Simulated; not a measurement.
# MgV, PBE: a self-consistent calculation at fixed positions

Program: an electronic-structure code (development build), plane waves with its own PAW datasets. The cell is a known structure type with other elements put in, at an estimated volume. It was generated, and needn't be a real material.

## Input

Lengths are in Å, energies in eV and positions fractional. Keys for the starting density, mixing and convergence are left out.

```yaml
crystal:
  lattice:
    - [0.0, 2.442695, 2.442695]
    - [2.442695, 0.0, 2.442695]
    - [2.442695, 2.442695, 0.0]
  atoms:
    - { symbol: Mg, position: [0.0, 0.0, 0.0] }
    - { symbol: V, position: [0.5, 0.5, 0.5] }
kpoints:
  mp_grid: { grid: [6, 6, 6], shift: [0.0, 0.0, 0.0] }
magnetization:
  spin_polarized: false
scf:
  occupations: { method: fermi_dirac, width: 0.0127 }
  lower_state_search: "off"
hamiltonian:
  pseudopotentials: { kind: paw }
  xc: pbe
basis:
  ecutwfc: 420
```

## Result

- Free energy: -4833.0107 eV per cell, -2416.5053 eV per atom (its zero depends on the PAW datasets)
- Energy extrapolated to zero smearing: -4833.0088 eV per cell
- Valence electrons: 23
- k-points at the start of the run: 16
- Spin: not polarised

Electrons near each atom are the smooth valence density's integral over a sphere (radii in Å: Mg 1.40, V 1.40). The spheres may overlap, only waves up to 11 Å⁻¹ are summed, and the values aren't ionic charges.

| Atom | Electrons |
|---|---|
| Mg 1 | 9.73 |
| V 2 | 12.25 |

Long-wave Fourier components of the smooth valence density, as its integral over the cell times exp(-iG·r), in electrons:

| h k l | d, Å | Re | Im |
|---|---|---|---|
| 0 0 1 | 2.821 | -1.03 | 0.00 |
| 0 1 0 | 2.821 | -1.03 | 0.00 |
| 1 0 0 | 2.821 | -1.03 | 0.00 |
| 1 1 1 | 2.821 | -1.03 | 0.00 |
| 0 1 1 | 2.443 | 13.4 | 0.00 |
| 1 0 1 | 2.443 | 13.4 | 0.00 |
| 1 1 0 | 2.443 | 13.4 | 0.00 |
| 0 1 -1 | 1.727 | 9.97 | 0.00 |
| 1 0 -1 | 1.727 | 9.97 | 0.00 |
| 1 1 2 | 1.727 | 9.97 | 0.00 |
| 1 2 1 | 1.727 | 9.97 | 0.00 |
| 1 -1 0 | 1.727 | 9.97 | 0.00 |
| 2 1 1 | 1.727 | 9.97 | 0.00 |
| 0 1 2 | 1.473 | 0.80 | 0.00 |

This state isn't known to be the ground state.
